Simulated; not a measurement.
# CBH5, a composed functional: a self-consistent calculation at fixed positions

Program: an electronic-structure code (development build), plane waves with its own PAW datasets. The system is an isolated atom, molecule or cluster in a periodic box.

## Input

Lengths are in Å, energies in eV and positions fractional. Keys for the starting density, mixing and convergence are left out.

```yaml
crystal:
  lattice:
    - [13.584323, 0.0, 0.0]
    - [0.0, 14.157939, 0.0]
    - [0.0, 0.0, 14.613088]
  atoms:
    - { symbol: C, position: [0.494290341, 0.480936869, 0.445435238] }
    - { symbol: B, position: [0.542320227, 0.526980822, 0.536877369] }
    - { symbol: H, position: [0.422584945, 0.513258551, 0.439955935] }
    - { symbol: H, position: [0.540825631, 0.492279248, 0.392834841] }
    - { symbol: H, position: [0.474911654, 0.4054637, 0.460414166] }
    - { symbol: H, position: [0.577415055, 0.5945363, 0.542524515] }
    - { symbol: H, position: [0.566315297, 0.486407319, 0.607165159] }
kpoints:
  mp_grid: { grid: [1, 1, 1], shift: [0.0, 0.0, 0.0] }
magnetization:
  spin_polarized: false
scf:
  occupations: { method: fixed }
  lower_state_search: "off"
hamiltonian:
  pseudopotentials: { kind: paw }
  xc: { exchange: r2scan, correlation: pbe }
basis:
  ecutwfc: 500
```

## Result

- Free energy: -488.1927 eV per cell, -69.7418 eV per atom (its zero depends on the PAW datasets)
- Valence electrons: 12
- k-points at the start of the run: 1
- Spin: not polarised

Electrons near each atom are the smooth valence density's integral over a sphere (radii in Å: C 1.06, B 1.15, H 0.66). The spheres may overlap, only waves up to 11 Å⁻¹ are summed, and the values aren't ionic charges.

| Atom | Electrons |
|---|---|
| C 1 | 4.63 |
| B 2 | 3.32 |
| H 3 | 0.88 |
| H 4 | 0.98 |
| H 5 | 0.84 |
| H 6 | 0.92 |
| H 7 | 0.79 |

Long-wave Fourier components of the smooth valence density, as its integral over the cell times exp(-iG·r), in electrons:

| h k l | d, Å | Re | Im |
|---|---|---|---|
| 0 0 1 | 14.613 | -10.8 | -0.96 |
| 0 1 0 | 14.158 | -11.3 | -0.04 |
| 1 0 0 | 13.584 | -11.2 | 1.15 |
| 0 1 1 | 10.168 | 9.70 | 0.95 |
| 0 1 -1 | 10.168 | 10.6 | -0.95 |
| 1 0 1 | 9.949 | 9.49 | 0.01 |
| 1 0 -1 | 9.949 | 10.8 | -1.98 |
| 1 1 0 | 9.802 | 10.2 | -0.93 |
| 1 -1 0 | 9.802 | 11.0 | -1.16 |
| 1 1 1 | 8.140 | -8.07 | -0.23 |
| 1 1 -1 | 8.140 | -10.2 | 1.86 |
| 1 -1 1 | 8.140 | -9.77 | 0.06 |
| 1 -1 -1 | 8.140 | -10.1 | 1.88 |
| 0 0 2 | 7.306 | 7.84 | 1.72 |

This state isn't known to be the ground state.
